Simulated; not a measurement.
# Sb4Nb2, PBE +U: a self-consistent calculation at fixed positions

Program: an electronic-structure code (development build), plane waves with its own PAW datasets. The cell matches entry 2310580 of the Crystallography Open Database, at 1.021 times its volume per atom.

## Input

Lengths are in Å, energies in eV and positions fractional. Keys for the starting density, mixing and convergence are left out.

```yaml
crystal:
  lattice:
    - [5.15569664, 1.8287894, 0.0]
    - [5.15569664, -1.8287894, 0.0]
    - [4.20483089, 0.0, -7.26247774]
  atoms:
    - { symbol: Sb, position: [0.142, 0.142, 0.973] }
    - { symbol: Sb, position: [0.858, 0.858, 0.027] }
    - { symbol: Nb, position: [0.843, 0.843, 0.696] }
    - { symbol: Nb, position: [0.157, 0.157, 0.304] }
    - { symbol: Sb, position: [0.596, 0.596, 0.607] }
    - { symbol: Sb, position: [0.404, 0.404, 0.393] }
kpoints:
  mp_grid: { grid: [5, 5, 3], shift: [0.0, 0.0, 0.5] }
magnetization:
  spin_polarized: true
scf:
  occupations: { method: methfessel_paxton, width: 0.0142 }
hamiltonian:
  pseudopotentials: { kind: paw }
  xc: pbe
  hubbard:
    projectors: all-electron-ortho-atomic
    sites: [{ species: Nb, l: d, u_eff: 3.48 }]
basis:
  ecutwfc: 420
```

## Result

- Free energy: -35035.5111 eV per cell, -5839.2519 eV per atom (its zero depends on the PAW datasets)
- Energy extrapolated to zero smearing: -35035.5111 eV per cell
- Valence electrons: 86
- k-points at the start of the run: 38 (the crystal's symmetry wasn't imposed)
- Spin: collinear
- Total spin moment of the cell: about 0.0 μB

Electrons near each atom are the smooth valence density's integral over a sphere (radii in Å: Sb 1.40, Nb 1.40). The spheres may overlap, only waves up to 11 Å⁻¹ are summed, and the values aren't ionic charges. The spin moments are the program's own, from other spheres that don't overlap.

| Atom | Electrons | Spin moment, μB |
|---|---|---|
| Sb 1 | 13.26 | 0.01 |
| Sb 2 | 13.26 | -0.01 |
| Nb 3 | 11.27 | -0.29 |
| Nb 4 | 11.27 | 0.29 |
| Sb 5 | 13.21 | 0.02 |
| Sb 6 | 13.21 | -0.02 |

Long-wave Fourier components of the smooth valence density, as its integral over the cell times exp(-iG·r), in electrons:

| h k l | d, Å | Re | Im |
|---|---|---|---|
| 0 0 1 | 7.263 | -2.17 | 0.00 |
| 1 1 1 | 5.112 | -8.68 | 0.00 |
| 1 1 0 | 4.462 | -4.10 | 0.00 |
| 1 1 2 | 3.946 | 0.18 | 0.00 |
| 0 0 2 | 3.631 | 11.1 | 0.00 |
| 1 0 0 | 3.384 | 4.59 | 0.00 |
| 0 1 0 | 3.384 | 4.59 | 0.00 |
| 0 1 1 | 3.318 | 5.41 | 0.00 |
| 1 0 1 | 3.318 | 5.41 | 0.00 |
| 1 1 -1 | 3.160 | -8.68 | 0.00 |
| 0 1 -1 | 2.866 | 33.1 | 0.00 |
| 1 0 -1 | 2.866 | 33.1 | 0.00 |
| 1 1 3 | 2.794 | 23.3 | 0.00 |
| 0 1 2 | 2.750 | 21.2 | 0.00 |

This state isn't known to be the ground state.
